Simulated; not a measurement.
# O2TmCd, a composed functional: a self-consistent calculation at fixed positions

Program: an electronic-structure code (development build), plane waves with its own PAW datasets. The cell is a known structure type with other elements put in, then strained and with its atoms displaced. It was generated, and needn't be a real material.

## Input

Lengths are in Å, energies in eV and positions fractional. Keys for the starting density, mixing and convergence are left out.

```yaml
crystal:
  lattice:
    - [1.627794, 2.861104, -0.015541]
    - [-1.643227, 2.870014, 0.046732]
    - [-0.111919, -1.87652, 6.023513]
  atoms:
    - { symbol: O, position: [0.197338, 0.22362, 0.648217] }
    - { symbol: O, position: [0.762703, 0.802091, 0.357006] }
    - { symbol: Tm, position: [0.476522, 0.519166, 0.490706] }
    - { symbol: Cd, position: [0.970511, 0.993477, 0.015506] }
kpoints:
  mp_grid: { grid: [6, 6, 3], shift: [0.0, 0.0, 0.5] }
magnetization:
  spin_polarized: false
scf:
  occupations: { method: fermi_dirac }
  lower_state_search: standard
hamiltonian:
  pseudopotentials: { kind: paw }
  xc: { exchange: r2scan, correlation: pbe }
basis:
  ecutwfc: 500
```

## Result

- Free energy: -22327.2515 eV per cell, -5581.8129 eV per atom (its zero depends on the PAW datasets)
- Energy extrapolated to zero smearing: -22327.1480 eV per cell
- Valence electrons: 55
- k-points at the start of the run: 56
- Spin: not polarised

Electrons near each atom are the smooth valence density's integral over a sphere (radii in Å: O 0.95, Tm 1.40, Cd 1.40). The spheres may overlap, only waves up to 11 Å⁻¹ are summed, and the values aren't ionic charges.

| Atom | Electrons |
|---|---|
| O 1 | 5.79 |
| O 2 | 5.85 |
| Tm 3 | 21.63 |
| Cd 4 | 18.54 |

Long-wave Fourier components of the smooth valence density, as its integral over the cell times exp(-iG·r), in electrons:

| h k l | d, Å | Re | Im |
|---|---|---|---|
| 0 0 1 | 6.030 | -9.62 | -2.79 |
| 0 0 2 | 3.015 | 26.6 | -0.71 |
| 0 1 0 | 2.828 | -0.01 | 2.17 |
| 1 1 -1 | 2.825 | -1.13 | 4.69 |
| 1 0 0 | 2.787 | -0.54 | 0.36 |
| 1 1 0 | 2.740 | 19.4 | 2.89 |
| 1 0 -1 | 2.726 | 19.2 | 3.72 |
| 0 1 -1 | 2.685 | 19.0 | -0.41 |
| 0 1 1 | 2.452 | 30.1 | -1.97 |
| 1 1 -2 | 2.409 | 28.9 | 3.82 |
| 1 0 1 | 2.372 | 29.2 | 4.26 |
| 1 0 -2 | 2.262 | 3.31 | 4.58 |
| 1 1 1 | 2.258 | 4.11 | 0.44 |
| 0 1 -2 | 2.196 | 3.86 | 5.09 |

This state isn't known to be the ground state.
